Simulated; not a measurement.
# La2Si4Al2, a composed functional: a self-consistent calculation at fixed positions

Program: an electronic-structure code (development build), plane waves with its own PAW datasets. The cell is strained, with displaced atoms. It was generated, and needn't be a real material.

## Input

Lengths are in Å, energies in eV and positions fractional. Keys for the starting density, mixing and convergence are left out.

```yaml
crystal:
  lattice:
    - [2.092888, 3.626031, -0.000175]
    - [-2.090422, 3.624608, -0.003408]
    - [0.008813, -0.005638, 11.409715]
  atoms:
    - { symbol: La, position: [0.993373, 0.001832, 0.18551] }
    - { symbol: La, position: [0.005191, 0.003405, 0.812007] }
    - { symbol: Si, position: [0.324515, 0.343073, 0.993869] }
    - { symbol: Si, position: [0.663777, 0.670425, 0.006952] }
    - { symbol: Si, position: [0.340009, 0.325867, 0.356462] }
    - { symbol: Si, position: [0.677555, 0.681359, 0.640442] }
    - { symbol: Al, position: [0.333256, 0.332983, 0.588105] }
    - { symbol: Al, position: [0.66634, 0.662996, 0.414793] }
kpoints:
  mp_grid: { grid: [5, 5, 2], shift: [0.0, 0.0, 0.0] }
magnetization:
  spin_polarized: false
scf:
  occupations: { method: cold, width: 0.0316 }
  lower_state_search: "off"
hamiltonian:
  pseudopotentials: { kind: paw }
  xc: { exchange: r2scan, correlation: pbesol }
basis:
  ecutwfc: 500
```

## Result

- Free energy: -16204.6901 eV per cell, -2025.5863 eV per atom (its zero depends on the PAW datasets)
- Energy extrapolated to zero smearing: -16204.6898 eV per cell
- Valence electrons: 44
- k-points at the start of the run: 26
- Spin: not polarised

Electrons near each atom are the smooth valence density's integral over a sphere (radii in Å: La 1.40, Si 1.40, Al 1.40). The spheres may overlap, only waves up to 11 Å⁻¹ are summed, and the values aren't ionic charges.

| Atom | Electrons |
|---|---|
| La 1 | 8.24 |
| La 2 | 8.23 |
| Si 3 | 3.51 |
| Si 4 | 3.51 |
| Si 5 | 3.54 |
| Si 6 | 3.58 |
| Al 7 | 2.15 |
| Al 8 | 2.14 |

Long-wave Fourier components of the smooth valence density, as the integral over the cell of the density times exp(-iG·r), in electrons:

| h k l | d, Å | Re | Im |
|---|---|---|---|
| 0 0 1 | 11.410 | 5.98 | 0.04 |
| 0 0 2 | 5.705 | -4.97 | -0.26 |
| 0 0 3 | 3.803 | -3.30 | -0.18 |
| 1 1 0 | 3.625 | 5.84 | 0.04 |
| 1 0 0 | 3.624 | 6.17 | 0.09 |
| 0 1 0 | 3.622 | 6.23 | -0.07 |
| 1 1 -1 | 3.456 | 2.52 | 0.05 |
| 1 0 1 | 3.455 | 3.01 | 0.04 |
| 0 1 -1 | 3.454 | 5.19 | -0.13 |
| 1 1 1 | 3.454 | 5.73 | -0.23 |
| 1 0 -1 | 3.454 | 5.02 | -0.30 |
| 0 1 1 | 3.451 | 2.42 | 0.05 |
| 1 1 -2 | 3.061 | -5.77 | -0.10 |
| 0 1 -2 | 3.061 | -8.49 | 0.35 |

This state isn't known to be the ground state.
